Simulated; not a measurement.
# Ti2As2Te2, a composed functional: a self-consistent calculation at fixed positions

Program: an electronic-structure code (development build), plane waves with its own PAW datasets. The cell is strained, with displaced atoms. It was generated, and needn't be a real material.

## Input

Lengths are in Å, energies in eV and positions fractional. Keys for the starting density, mixing and convergence are left out.

```yaml
crystal:
  lattice:
    - [-0.035518, 5.358042, -0.011109]
    - [3.627228, -0.024177, -0.008312]
    - [1.810737, 2.680471, -6.444746]
  atoms:
    - { symbol: Ti, position: [0.099803, 0.617784, 0.760022] }
    - { symbol: Ti, position: [0.898053, 0.412353, 0.217099] }
    - { symbol: As, position: [0.259376, 0.002305, 0.985493] }
    - { symbol: As, position: [0.748352, 0.011976, 0.998369] }
    - { symbol: Te, position: [0.283407, 0.283418, 0.428391] }
    - { symbol: Te, position: [0.732136, 0.679343, 0.577047] }
kpoints:
  mp_grid: { grid: [2, 3, 2], shift: [0, 0, 0] }
magnetization:
  spin_polarized: false
scf:
  occupations: { method: methfessel_paxton, width: 0.0423 }
hamiltonian:
  pseudopotentials: { kind: paw }
  xc: { preset: r2scan0, exx: 0.154 }
basis:
  ecutwfc: 500
```

## Result

The hybrid ran on the mesh above. Its free energy and density were then corrected to a 4×5×3 mesh, by adding the change that an r2SCAN run showed between the two meshes.

- Free energy: -28728.7971 eV per cell, -4788.1329 eV per atom (its zero depends on the PAW datasets)
- Valence electrons: 86
- k-points at the start of the run: 8
- Spin: not polarised

Electrons near each atom are the smooth valence density's integral over a sphere (radii in Å: Ti 1.40, As 1.40, Te 1.40). The spheres may overlap, only waves up to 11 Å⁻¹ are summed, and the values aren't ionic charges.

| Atom | Electrons |
|---|---|
| Ti 1 | 10.86 |
| Ti 2 | 10.77 |
| As 3 | 14.14 |
| As 4 | 14.18 |
| Te 5 | 14.17 |
| Te 6 | 14.15 |

Long-wave Fourier components of the smooth valence density, as its integral over the cell times exp(-iG·r), in electrons:

| h k l | d, Å | Re | Im |
|---|---|---|---|
| 0 0 1 | 6.435 | 4.94 | 2.00 |
| 1 0 1 | 4.954 | 5.88 | 1.59 |
| 1 0 0 | 4.939 | 10.6 | 0.30 |
| 0 1 1 | 3.495 | 7.67 | 0.09 |
| 0 1 0 | 3.487 | 2.38 | -0.53 |
| 1 0 2 | 3.356 | 5.72 | -2.57 |
| 1 0 -1 | 3.342 | 3.03 | 0.22 |
| 0 0 2 | 3.217 | 18.1 | -0.40 |
| 1 -1 0 | 3.022 | 2.65 | -4.60 |
| 1 1 1 | 2.985 | 5.27 | 1.16 |
| 0 1 2 | 2.776 | 37.0 | 2.28 |
| 0 1 -1 | 2.763 | 37.5 | -1.24 |
| 1 -1 -1 | 2.737 | -20.2 | 2.47 |
| 1 -1 1 | 2.734 | -15.7 | 2.20 |

This state isn't known to be the ground state.
